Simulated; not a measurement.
# MgPd, PBE with spin-orbit coupling: a self-consistent calculation at fixed positions

Program: an electronic-structure code (development build), plane waves with its own PAW datasets. The cell is strained, with displaced atoms. It was generated, and needn't be a real material.

## Input

Lengths are in Å, energies in eV and positions fractional. Keys for the starting density, mixing and convergence are left out.

```yaml
crystal:
  lattice:
    - [3.200936, -0.036485, -0.036491]
    - [-0.036485, 3.209416, 0.029113]
    - [-0.036491, 0.029113, 3.188057]
  atoms:
    - { symbol: Mg, position: [0.992386, 0.993165, 0.967686] }
    - { symbol: Pd, position: [0.500025, 0.486073, 0.479605] }
kpoints:
  mp_grid: { grid: [6, 6, 6], shift: [0.5, 0.5, 0.0] }
magnetization:
  noncollinear: true
  spin_orbit: true
scf:
  occupations: { method: fermi_dirac }
hamiltonian:
  pseudopotentials: { kind: paw_fr }
  xc: pbe
basis:
  ecutwfc: 420
```

## Result

- Free energy: -8900.1998 eV per cell, -4450.0999 eV per atom (its zero depends on the PAW datasets)
- Energy extrapolated to zero smearing: -8900.1873 eV per cell
- Valence electrons: 28
- k-points at the start of the run: 108
- Spin: spinor wavefunctions, with every site's spin moment under 0.01 μB

Electrons near each atom are the smooth valence density's integral over a sphere (radii in Å: Mg 1.40, Pd 1.40). The spheres may overlap, only waves up to 11 Å⁻¹ are summed, and the values aren't ionic charges.

| Atom | Electrons |
|---|---|
| Mg 1 | 9.15 |
| Pd 2 | 17.28 |

Long-wave Fourier components of the smooth valence density, as its integral over the cell times exp(-iG·r), in electrons:

| h k l | d, Å | Re | Im |
|---|---|---|---|
| 0 1 0 | 3.208 | -4.91 | -0.76 |
| 1 0 0 | 3.200 | -4.95 | 0.36 |
| 0 0 1 | 3.187 | -4.95 | -0.08 |
| 1 -1 0 | 2.292 | 15.1 | -0.75 |
| 1 0 -1 | 2.284 | 14.9 | -2.09 |
| 0 1 1 | 2.281 | 14.6 | 3.40 |
| 0 1 -1 | 2.241 | 14.7 | -1.33 |
| 1 1 0 | 2.241 | 14.7 | 1.31 |
| 1 0 1 | 2.233 | 14.4 | 2.62 |
| 1 -1 -1 | 1.887 | -1.15 | 0.35 |
| 1 1 -1 | 1.836 | -1.02 | -0.35 |
| 1 -1 1 | 1.836 | -1.10 | 0.86 |
| 1 1 1 | 1.830 | -1.05 | 0.20 |
| 0 2 0 | 1.604 | 9.76 | 1.28 |

This state isn't known to be the ground state.
